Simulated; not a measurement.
# BaCuS2, a composed functional: a self-consistent calculation at fixed positions

Program: an electronic-structure code (development build), plane waves with its own PAW datasets. The cell is a known structure type with other elements put in, at an estimated volume. It was generated, and needn't be a real material.

## Input

Lengths are in Å, energies in eV and positions fractional. Keys for the starting density, mixing and convergence are left out.

```yaml
crystal:
  lattice:
    - [3.837153, 0.0, 0.0]
    - [-1.918577, 3.323077, 0.0]
    - [-1.918577, 1.107692, 6.90769]
  atoms:
    - { symbol: Ba, position: [0.0, 0.0, 0.0], spin: 0.0 }
    - { symbol: Cu, position: [0.5, 0.5, 0.5], spin: 1.0 }
    - { symbol: S, position: [0.23463, 0.76537, 0.70389], spin: 0.0 }
    - { symbol: S, position: [0.76537, 0.23463, 0.29611], spin: 0.0 }
kpoints:
  mp_grid: { grid: [6, 6, 3], shift: [0, 0, 0] }
magnetization:
  spin_polarized: true
scf:
  occupations: { method: fermi_dirac }
hamiltonian:
  pseudopotentials: { kind: paw }
  xc:
    exchange: pbe
    correlation: pbe
    exx: [{ coeff: 0.177, omega: 0.917 }, { coeff: 0.063 }]
basis:
  ecutwfc: 420
```

## Result

- Free energy: -14384.5549 eV per cell, -3596.1387 eV per atom (its zero depends on the PAW datasets)
- Energy extrapolated to zero smearing: -14384.5236 eV per cell
- Valence electrons: 41
- k-points at the start of the run: 34
- Spin: collinear
- Total spin moment of the cell: about 1.0 μB

Electrons near each atom are the smooth valence density's integral over a sphere (radii in Å: Ba 1.40, Cu 1.40, S 1.32). The spheres may overlap, only waves up to 11 Å⁻¹ are summed, and the values aren't ionic charges. The spin moments are the program's own, from other spheres that don't overlap.

| Atom | Electrons | Spin moment, μB |
|---|---|---|
| Ba 1 | 7.46 | 0.03 |
| Cu 2 | 18.14 | 0.40 |
| S 3 | 5.32 | 0.23 |
| S 4 | 5.32 | 0.23 |

Long-wave Fourier components of the smooth valence density, as its integral over the cell times exp(-iG·r), in electrons:

| h k l | d, Å | Re | Im |
|---|---|---|---|
| 0 0 1 | 6.908 | -13.1 | 0.00 |
| 0 0 2 | 3.454 | 14.0 | 0.00 |
| 1 -1 -1 | 3.281 | -10.5 | 0.00 |
| 0 1 0 | 3.281 | -10.5 | 0.00 |
| 1 0 0 | 3.281 | -10.5 | 0.00 |
| 0 1 1 | 3.164 | 12.9 | 0.00 |
| 1 0 -1 | 3.164 | 12.9 | 0.00 |
| 1 -1 0 | 3.164 | 12.9 | 0.00 |
| 0 1 -1 | 2.797 | 21.4 | 0.00 |
| 1 0 1 | 2.797 | 21.4 | 0.00 |
| 1 -1 -2 | 2.797 | 21.5 | 0.00 |
| 0 1 2 | 2.593 | -9.31 | 0.00 |
| 1 0 -2 | 2.593 | -9.31 | 0.00 |
| 1 -1 1 | 2.593 | -9.32 | 0.00 |

This state isn't known to be the ground state.
